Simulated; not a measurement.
# O3NiNd, r2SCAN +U: a self-consistent calculation at fixed positions

Program: an electronic-structure code (development build), plane waves with its own PAW datasets. The cell is a known structure type with other elements put in, at an estimated volume. It was generated, and needn't be a real material.

## Input

Lengths are in Å, energies in eV and positions fractional. Keys for the starting density, mixing and convergence are left out.

```yaml
crystal:
  lattice:
    - [3.77397111, 0.0, 0.0]
    - [0.0, 3.77397111, 0.0]
    - [0.0, 0.0, 3.77397111]
  atoms:
    - { symbol: O, position: [0.5, 0.5, 0.0] }
    - { symbol: O, position: [0.0, 0.5, 0.5] }
    - { symbol: O, position: [0.5, 0.0, 0.5] }
    - { symbol: Ni, position: [0.5, 0.5, 0.5] }
    - { symbol: Nd, position: [0.0, 0.0, 0.0] }
kpoints:
  mp_grid: { grid: [5, 5, 5], shift: [0.0, 0.0, 0.0] }
magnetization:
  spin_polarized: true
scf:
  occupations: { method: gaussian, width: 0.0161 }
hamiltonian:
  pseudopotentials: { kind: paw }
  xc: r2scan
  hubbard:
    projectors: all-electron-ortho-atomic
    sites:
      - { species: Nd, l: f, u: 5.34, j: 0.73 }
      - { species: Ni, l: d, u: 5.95, j: 0.73 }
basis:
  ecutwfc: 500
```

## Result

- Free energy: -14899.4630 eV per cell, -2979.8926 eV per atom (its zero depends on the PAW datasets)
- Energy extrapolated to zero smearing: -14899.4625 eV per cell
- Valence electrons: 50
- k-points at the start of the run: 63 (the crystal's symmetry wasn't imposed)
- Spin: collinear
- Total spin moment of the cell: about 4.0 μB

Electrons near each atom are the smooth valence density's integral over a sphere (radii in Å: O 0.95, Ni 1.38, Nd 1.40). The spheres may overlap, only waves up to 11 Å⁻¹ are summed, and the values aren't ionic charges. The spin moments are the program's own, from other spheres that don't overlap.

| Atom | Electrons | Spin moment, μB |
|---|---|---|
| O 1 | 5.75 | -0.15 |
| O 2 | 5.75 | -0.15 |
| O 3 | 5.75 | -0.15 |
| Ni 4 | 18.97 | 1.36 |
| Nd 5 | 11.29 | 2.97 |

Long-wave Fourier components of the smooth valence density, as the integral over the cell of the density times exp(-iG·r), in electrons:

| h k l | d, Å | Re | Im |
|---|---|---|---|
| 0 0 1 | 3.774 | -11.5 | 0.00 |
| 0 1 0 | 3.774 | -11.5 | 0.00 |
| 1 0 0 | 3.774 | -11.5 | 0.00 |
| 0 1 1 | 2.669 | 14.0 | 0.00 |
| 0 1 -1 | 2.669 | 14.0 | 0.00 |
| 1 0 1 | 2.669 | 14.0 | 0.00 |
| 1 0 -1 | 2.669 | 14.0 | 0.00 |
| 1 1 0 | 2.669 | 14.0 | 0.00 |
| 1 -1 0 | 2.669 | 14.0 | 0.00 |
| 1 1 1 | 2.179 | 2.91 | 0.00 |
| 1 1 -1 | 2.179 | 2.91 | 0.00 |
| 1 -1 1 | 2.179 | 2.91 | 0.00 |
| 1 -1 -1 | 2.179 | 2.92 | 0.00 |
| 0 0 2 | 1.887 | 20.9 | 0.00 |

This state isn't known to be the ground state. An open f shell has many self-consistent states, and a run often ends in a higher one.
